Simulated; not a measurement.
# Sn2S2Ni3, r2SCAN +U: a self-consistent calculation at fixed positions

Program: an electronic-structure code (development build), plane waves with its own PAW datasets. The cell matches entry 1524229 of the Crystallography Open Database, at 0.989 times its volume per atom.

## Input

Lengths are in Å, energies in eV and positions fractional. Keys for the starting density, mixing and convergence are left out.

```yaml
crystal:
  lattice:
    - [5.38344479, 0.0, 0.0]
    - [2.63620438, 4.69381794, 0.0]
    - [2.63620438, 1.54293871, 4.4329739]
  atoms:
    - { symbol: Sn, position: [0.5, 0.5, 0.5] }
    - { symbol: S, position: [0.215, 0.215, 0.215] }
    - { symbol: S, position: [0.785, 0.785, 0.785] }
    - { symbol: Sn, position: [0.0, 0.0, 0.0] }
    - { symbol: Ni, position: [0.0, 0.5, 0.5], spin: 2.0 }
    - { symbol: Ni, position: [0.5, 0.0, 0.5], spin: -2.0 }
    - { symbol: Ni, position: [0.5, 0.5, 0.0], spin: 2.0 }
kpoints:
  mp_grid: { grid: [4, 4, 4], shift: [0.5, 0.5, 0.5] }
magnetization:
  spin_polarized: true
scf:
  occupations: { method: fermi_dirac }
hamiltonian:
  pseudopotentials: { kind: paw }
  xc: r2scan
  hubbard:
    projectors: all-electron-ortho-atomic
    sites: [{ species: Ni, l: d, u_eff: 3.77 }]
basis:
  ecutwfc: 500
```

## Result

- Free energy: -31422.6314 eV per cell, -4488.9473 eV per atom (its zero depends on the PAW datasets)
- Energy extrapolated to zero smearing: -31422.6035 eV per cell
- Valence electrons: 94
- k-points at the start of the run: 20
- Spin: collinear
- Total spin moment of the cell: about 0.5 μB

Electrons near each atom are the smooth valence density's integral over a sphere (radii in Å: Sn 1.40, S 1.32, Ni 1.38). The spheres may overlap, only waves up to 11 Å⁻¹ are summed, and the values aren't ionic charges. The spin moments are the program's own, from other spheres that don't overlap.

| Atom | Electrons | Spin moment, μB |
|---|---|---|
| Sn 1 | 12.22 | 0.01 |
| S 2 | 5.56 | -0.01 |
| S 3 | 5.56 | -0.01 |
| Sn 4 | 12.26 | -0.01 |
| Ni 5 | 18.06 | 0.50 |
| Ni 6 | 18.07 | -0.45 |
| Ni 7 | 18.06 | 0.50 |

Long-wave Fourier components of the smooth valence density, as its integral over the cell times exp(-iG·r), in electrons:

| h k l | d, Å | Re | Im |
|---|---|---|---|
| 0 1 0 | 4.433 | -13.9 | 0.00 |
| 0 0 1 | 4.433 | -13.9 | 0.00 |
| 1 0 0 | 4.433 | -13.9 | 0.00 |
| 1 1 1 | 4.373 | 42.0 | 0.00 |
| 1 0 1 | 3.826 | -2.16 | 0.00 |
| 0 1 1 | 3.826 | -2.20 | 0.00 |
| 1 1 0 | 3.826 | -2.20 | 0.00 |
| 0 1 -1 | 2.719 | 6.11 | 0.00 |
| 1 -1 0 | 2.719 | 6.11 | 0.00 |
| 1 0 -1 | 2.719 | 6.13 | 0.00 |
| 1 2 1 | 2.691 | 4.41 | 0.00 |
| 1 1 2 | 2.691 | 4.41 | 0.00 |
| 2 1 1 | 2.691 | 4.41 | 0.00 |
| 1 -1 1 | 2.318 | 35.9 | 0.00 |

This state isn't known to be the ground state.
